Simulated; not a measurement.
# B8N9, PBEsol: a self-consistent calculation at fixed positions

Program: an electronic-structure code (development build), plane waves with its own PAW datasets. The cell is a slab in vacuum. It was generated, and needn't be a real material.

## Input

Lengths are in Å, energies in eV and positions fractional. Keys for the starting density, mixing and convergence are left out.

```yaml
crystal:
  lattice:
    - [7.60053925, 0.0, 0.0]
    - [-3.80026963, 6.58226007, 0.0]
    - [0.0, 0.0, 12.0]
  atoms:
    - { symbol: B, position: [0.0, 0.333333333, 0.5] }
    - { symbol: B, position: [0.0, 0.666666667, 0.5] }
    - { symbol: B, position: [0.333333333, 0.0, 0.5] }
    - { symbol: B, position: [0.333333333, 0.333333333, 0.5] }
    - { symbol: B, position: [0.333333333, 0.666666667, 0.5] }
    - { symbol: B, position: [0.666666667, 0.0, 0.5] }
    - { symbol: B, position: [0.666666667, 0.333333333, 0.5] }
    - { symbol: B, position: [0.666666667, 0.666666667, 0.5] }
    - { symbol: "N", position: [0.111111111, 0.222222222, 0.5], spin: 1.0 }
    - { symbol: "N", position: [0.111111111, 0.555555556, 0.5] }
    - { symbol: "N", position: [0.111111111, 0.888888889, 0.5], spin: 1.0 }
    - { symbol: "N", position: [0.444444444, 0.222222222, 0.5] }
    - { symbol: "N", position: [0.444444444, 0.555555556, 0.5] }
    - { symbol: "N", position: [0.444444444, 0.888888889, 0.5] }
    - { symbol: "N", position: [0.777777778, 0.222222222, 0.5] }
    - { symbol: "N", position: [0.777777778, 0.555555556, 0.5] }
    - { symbol: "N", position: [0.777777778, 0.888888889, 0.5], spin: 1.0 }
kpoints:
  mp_grid: { grid: [3, 3, 1], shift: [0.0, 0.0, 0.0] }
magnetization:
  spin_polarized: true
scf:
  occupations: { method: fermi_dirac, width: 0.0291 }
hamiltonian:
  pseudopotentials: { kind: paw }
  xc: pbesol
basis:
  ecutwfc: 420
```

## Result

- Free energy: -4640.5763 eV per cell, -272.9751 eV per atom (its zero depends on the PAW datasets)
- Energy extrapolated to zero smearing: -4640.5691 eV per cell
- Valence electrons: 69
- k-points at the start of the run: 3
- Spin: collinear
- Total spin moment of the cell: about 3.0 μB

Electrons near each atom are the smooth valence density's integral over a sphere (radii in Å: B 1.15, N 1.02). The spheres may overlap, only waves up to 11 Å⁻¹ are summed, and the values aren't ionic charges. The spin moments are the program's own, from other spheres that don't overlap.

| Atom | Electrons | Spin moment, μB |
|---|---|---|
| B 1 | 4.33 | 0.00 |
| B 2 | 4.33 | 0.00 |
| B 3 | 4.33 | 0.00 |
| B 4 | 4.33 | 0.00 |
| B 5 | 4.34 | 0.00 |
| B 6 | 4.33 | 0.00 |
| B 7 | 4.36 | -0.01 |
| B 8 | 4.33 | 0.00 |
| N 9 | 4.99 | 0.45 |
| N 10 | 5.43 | 0.07 |
| N 11 | 4.99 | 0.45 |
| N 12 | 5.43 | 0.06 |
| N 13 | 5.43 | 0.07 |
| N 14 | 5.43 | 0.07 |
| N 15 | 5.43 | 0.06 |
| N 16 | 5.43 | 0.06 |
| N 17 | 4.99 | 0.45 |

Long-wave Fourier components of the smooth valence density, as its integral over the cell times exp(-iG·r), in electrons:

| h k l | d, Å | Re | Im |
|---|---|---|---|
| 0 0 1 | 12.000 | -66.6 | 0.00 |
| 1 -1 0 | 6.582 | -2.33 | 0.01 |
| 0 1 0 | 6.582 | -2.33 | 0.01 |
| 1 0 0 | 6.582 | -2.33 | -0.01 |
| 0 0 2 | 6.000 | 59.9 | 0.00 |
| 0 1 1 | 5.771 | 2.24 | -0.01 |
| 0 1 -1 | 5.771 | 2.24 | -0.01 |
| 1 0 1 | 5.771 | 2.24 | 0.01 |
| 1 0 -1 | 5.771 | 2.24 | 0.01 |
| 1 -1 1 | 5.771 | 2.24 | -0.01 |
| 1 -1 -1 | 5.771 | 2.24 | -0.01 |
| 1 -1 2 | 4.434 | -2.01 | -0.01 |
| 1 -1 -2 | 4.434 | -2.01 | -0.01 |
| 0 1 2 | 4.434 | -2.01 | -0.01 |

This state isn't known to be the ground state.
